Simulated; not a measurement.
# Si2I2O, LDA: a self-consistent calculation at fixed positions

Program: an electronic-structure code (development build), plane waves with its own PAW datasets. The cell is a known structure type with other elements put in, then strained and with its atoms displaced. It was generated, and needn't be a real material.

## Input

Lengths are in Å, energies in eV and positions fractional. Keys for the starting density, mixing and convergence are left out.

```yaml
crystal:
  lattice:
    - [-0.010022, 4.817263, 0.066175]
    - [4.739467, -0.010022, 0.031816]
    - [2.328143, 2.327538, -5.421166]
  atoms:
    - { symbol: Si, position: [0.383441, 0.39257, 0.245412] }
    - { symbol: Si, position: [0.633077, 0.596483, 0.748856] }
    - { symbol: I, position: [0.758973, 0.262432, 0.475717] }
    - { symbol: I, position: [0.24037, 0.738296, 0.495488] }
    - { symbol: O, position: [0.00206, 0.985156, 0.012367] }
kpoints:
  mp_grid: { grid: [4, 4, 4], shift: [0.5, 0.0, 0.0] }
magnetization:
  spin_polarized: false
scf:
  occupations: { method: gaussian, width: 0.0412 }
  lower_state_search: "off"
hamiltonian:
  pseudopotentials: { kind: paw }
  xc: lda
basis:
  ecutwfc: 420
```

## Result

- Free energy: -16476.6857 eV per cell, -3295.3371 eV per atom (its zero depends on the PAW datasets)
- Energy extrapolated to zero smearing: -16476.6847 eV per cell
- Valence electrons: 48
- k-points at the start of the run: 32
- Spin: not polarised

Electrons near each atom are the smooth valence density's integral over a sphere (radii in Å: Si 1.40, I 1.40, O 0.95). The spheres may overlap, only waves up to 11 Å⁻¹ are summed, and the values aren't ionic charges.

| Atom | Electrons |
|---|---|
| Si 1 | 3.01 |
| Si 2 | 2.91 |
| I 3 | 15.16 |
| I 4 | 15.16 |
| O 5 | 5.23 |

Long-wave Fourier components of the smooth valence density, as its integral over the cell times exp(-iG·r), in electrons:

| h k l | d, Å | Re | Im |
|---|---|---|---|
| 0 0 1 | 5.468 | -22.3 | -2.99 |
| 1 0 0 | 4.453 | 3.99 | 0.08 |
| 0 1 0 | 4.370 | 0.16 | 0.39 |
| 1 0 1 | 4.363 | 2.57 | -0.38 |
| 0 1 1 | 4.327 | 3.30 | -0.01 |
| 1 -1 0 | 3.385 | -14.7 | -0.83 |
| 1 1 1 | 3.370 | -14.5 | -1.97 |
| 1 0 -1 | 2.946 | 3.32 | 0.39 |
| 0 1 -1 | 2.909 | 8.07 | 0.48 |
| 1 1 0 | 2.907 | 24.0 | 0.36 |
| 1 -1 -1 | 2.891 | 23.5 | -1.75 |
| 0 1 2 | 2.871 | 6.52 | 0.02 |
| 1 0 2 | 2.869 | 4.18 | -0.93 |
| 1 -1 1 | 2.866 | 23.6 | 1.02 |

This state isn't known to be the ground state.
